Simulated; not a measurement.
# LuSi2Co2, a composed functional: a self-consistent calculation at fixed positions

Program: an electronic-structure code (development build), plane waves with its own PAW datasets. The cell is a known structure type with other elements put in, at an estimated volume. It was generated, and needn't be a real material.

## Input

Lengths are in Å, energies in eV and positions fractional. Keys for the starting density, mixing and convergence are left out.

```yaml
crystal:
  lattice:
    - [0.0, 4.043648, 0.0]
    - [4.043648, 0.0, 0.0]
    - [2.021824, 2.021824, -4.603649]
  atoms:
    - { symbol: Lu, position: [0.0, 0.0, 0.0] }
    - { symbol: Si, position: [0.378, 0.378, 0.244] }
    - { symbol: Si, position: [0.622, 0.622, 0.756] }
    - { symbol: Co, position: [0.75, 0.25, 0.5] }
    - { symbol: Co, position: [0.25, 0.75, 0.5] }
kpoints:
  mp_grid: { grid: [3, 3, 3], shift: [0, 0, 0] }
magnetization:
  spin_polarized: false
scf:
  occupations: { method: fermi_dirac, width: 0.1463 }
hamiltonian:
  pseudopotentials: { kind: paw }
  xc: { exchange: pbesol, correlation: pbesol, exx: { coeff: 0.054 } }
basis:
  ecutwfc: 420
```

## Result

The hybrid ran on the mesh above. Its free energy and density were then corrected to a 5×5×4 mesh, by adding the change that a PBEsol run showed between the two meshes.

- Free energy: -26056.0481 eV per cell, -5211.2096 eV per atom (its zero depends on the PAW datasets)
- Valence electrons: 67
- k-points at the start of the run: 6
- Spin: not polarised

Electrons near each atom are the smooth valence density's integral over a sphere (radii in Å: Lu 1.40, Si 1.40, Co 1.39). The spheres may overlap, only waves up to 11 Å⁻¹ are summed, and the values aren't ionic charges.

| Atom | Electrons |
|---|---|
| Lu 1 | 22.84 |
| Si 2 | 3.78 |
| Si 3 | 3.78 |
| Co 4 | 16.93 |
| Co 5 | 16.93 |

Long-wave Fourier components of the smooth valence density, as its integral over the cell times exp(-iG·r), in electrons:

| h k l | d, Å | Re | Im |
|---|---|---|---|
| 0 0 1 | 4.604 | -8.73 | 0.00 |
| 0 1 0 | 3.702 | 16.6 | 0.00 |
| 0 1 1 | 3.702 | 16.6 | 0.00 |
| 1 0 0 | 3.702 | 16.6 | 0.00 |
| 1 0 1 | 3.702 | 16.6 | 0.00 |
| 1 1 1 | 2.859 | -6.13 | 0.00 |
| 1 -1 0 | 2.859 | -6.13 | 0.00 |
| 0 1 2 | 2.445 | 15.6 | 0.00 |
| 0 1 -1 | 2.445 | 15.6 | 0.00 |
| 1 0 2 | 2.445 | 15.6 | 0.00 |
| 1 0 -1 | 2.445 | 15.6 | 0.00 |
| 1 1 0 | 2.429 | 37.1 | 0.00 |
| 1 1 2 | 2.429 | 37.1 | 0.00 |
| 1 -1 1 | 2.429 | 37.1 | 0.00 |

This state isn't known to be the ground state.
